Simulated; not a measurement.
# CoRuSe2Tl, PBE with spin-orbit coupling: a self-consistent calculation at fixed positions

Program: an electronic-structure code (development build), plane waves with its own PAW datasets. The cell is a crystal's, with a point defect. It was generated, and needn't be a real material.

## Input

Lengths are in Å, energies in eV and positions fractional. Keys for the starting density, mixing and convergence are left out.

```yaml
crystal:
  lattice:
    - [0.098014, 3.805149, 0.065258]
    - [3.852352, 0.098014, -0.047304]
    - [2.057226, 1.838402, -6.702272]
  atoms:
    - { symbol: Co, position: [0.793806, 0.286183, 0.473083], spin: 3, spin_axis: [0.28384, 0.25365, -0.92472] }
    - { symbol: Ru, position: [0.215659, 0.712373, 0.499897], spin: 2, spin_axis: [0.28384, 0.25365, -0.92472] }
    - { symbol: Se, position: [0.39596, 0.392353, 0.303841] }
    - { symbol: Se, position: [0.600559, 0.630223, 0.729962] }
    - { symbol: Tl, position: [0.957928, 0.91913, 0.034201] }
kpoints:
  mp_grid: { grid: [5, 5, 3], shift: [0.5, 0.0, 0.0] }
magnetization:
  noncollinear: true
  spin_orbit: true
scf:
  occupations: { method: fermi_dirac }
hamiltonian:
  pseudopotentials: { kind: paw_fr }
  xc: pbe
basis:
  ecutwfc: 420
```

## Result

- Free energy: -33424.3495 eV per cell, -6684.8699 eV per atom (its zero depends on the PAW datasets)
- Energy extrapolated to zero smearing: -33424.2875 eV per cell
- Valence electrons: 78
- k-points at the start of the run: 75
- Spin: spinor wavefunctions, with every site's spin moment under 0.01 μB

Electrons near each atom are the smooth valence density's integral over a sphere (radii in Å: Co 1.39, Ru 1.40, Se 1.40, Tl 1.40). The spheres may overlap, only waves up to 11 Å⁻¹ are summed, and the values aren't ionic charges.

| Atom | Electrons |
|---|---|
| Co 1 | 17.17 |
| Ru 2 | 15.61 |
| Se 3 | 15.84 |
| Se 4 | 15.15 |
| Tl 5 | 11.23 |

Long-wave Fourier components of the smooth valence density, as its integral over the cell times exp(-iG·r), in electrons:

| h k l | d, Å | Re | Im |
|---|---|---|---|
| 0 0 1 | 6.707 | -25.7 | -4.34 |
| 0 1 1 | 3.724 | -0.28 | 7.29 |
| 1 0 0 | 3.690 | -5.26 | 4.20 |
| 0 1 0 | 3.673 | -16.3 | 2.82 |
| 1 0 1 | 3.623 | -5.25 | -1.40 |
| 0 0 2 | 3.353 | 9.83 | 5.66 |
| 0 1 2 | 2.954 | 25.6 | -8.39 |
| 1 0 -1 | 2.947 | 14.9 | 3.04 |
| 0 1 -1 | 2.880 | 29.4 | 7.29 |
| 1 0 2 | 2.847 | 27.8 | -1.93 |
| 1 1 1 | 2.776 | 4.50 | 0.22 |
| 1 -1 0 | 2.636 | 5.24 | 0.95 |
| 1 1 0 | 2.572 | 25.2 | 1.84 |
| 1 1 2 | 2.559 | 12.9 | 6.82 |

This state isn't known to be the ground state.
